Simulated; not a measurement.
# SnBe3Eu, r2SCAN: a self-consistent calculation at fixed positions

Program: an electronic-structure code (development build), plane waves with its own PAW datasets. The cell is a known structure type with other elements put in, at an estimated volume. It was generated, and needn't be a real material.

## Input

Lengths are in Å, energies in eV and positions fractional. Keys for the starting density, mixing and convergence are left out.

```yaml
crystal:
  lattice:
    - [4.150745, 0.0, 0.0]
    - [0.0, 4.150745, 0.0]
    - [0.0, 0.0, 4.150745]
  atoms:
    - { symbol: Sn, position: [0.5, 0.5, 0.5] }
    - { symbol: Be, position: [0.5, 0.5, 0.0] }
    - { symbol: Be, position: [0.0, 0.5, 0.5] }
    - { symbol: Be, position: [0.5, 0.0, 0.5] }
    - { symbol: Eu, position: [0.0, 0.0, 0.0] }
kpoints:
  mp_grid: { grid: [4, 4, 4], shift: [0.0, 0.0, 0.0] }
magnetization:
  spin_polarized: false
scf:
  occupations: { method: fermi_dirac }
  lower_state_search: standard
hamiltonian:
  pseudopotentials: { kind: paw }
  xc: r2scan
basis:
  ecutwfc: 500
```

## Result

- Free energy: -15085.8963 eV per cell, -3017.1793 eV per atom (its zero depends on the PAW datasets)
- Energy extrapolated to zero smearing: -15085.8232 eV per cell
- Valence electrons: 37
- k-points at the start of the run: 36 (the crystal's symmetry wasn't imposed)
- Spin: not polarised

Electrons near each atom are the smooth valence density's integral over a sphere (radii in Å: Sn 1.40, Be 1.31, Eu 1.40). The spheres may overlap, only waves up to 11 Å⁻¹ are summed, and the values aren't ionic charges.

| Atom | Electrons |
|---|---|
| Sn 1 | 13.27 |
| Be 2 | 2.41 |
| Be 3 | 2.41 |
| Be 4 | 2.41 |
| Eu 5 | 14.88 |

Long-wave Fourier components of the smooth valence density, as its integral over the cell times exp(-iG·r), in electrons:

| h k l | d, Å | Re | Im |
|---|---|---|---|
| 0 0 1 | 4.151 | 0.92 | 0.00 |
| 0 1 0 | 4.151 | 0.92 | 0.00 |
| 1 0 0 | 4.151 | 0.92 | 0.00 |
| 0 1 1 | 2.935 | 16.8 | 0.00 |
| 0 1 -1 | 2.935 | 16.8 | 0.00 |
| 1 0 1 | 2.935 | 16.8 | 0.00 |
| 1 0 -1 | 2.935 | 16.8 | 0.00 |
| 1 1 0 | 2.935 | 16.8 | 0.00 |
| 1 -1 0 | 2.935 | 16.8 | 0.00 |
| 1 1 1 | 2.396 | 1.71 | 0.00 |
| 1 1 -1 | 2.396 | 1.69 | 0.00 |
| 1 -1 1 | 2.396 | 1.69 | 0.00 |
| 1 -1 -1 | 2.396 | 1.69 | 0.00 |
| 0 0 2 | 2.075 | 11.9 | 0.00 |

This state isn't known to be the ground state.
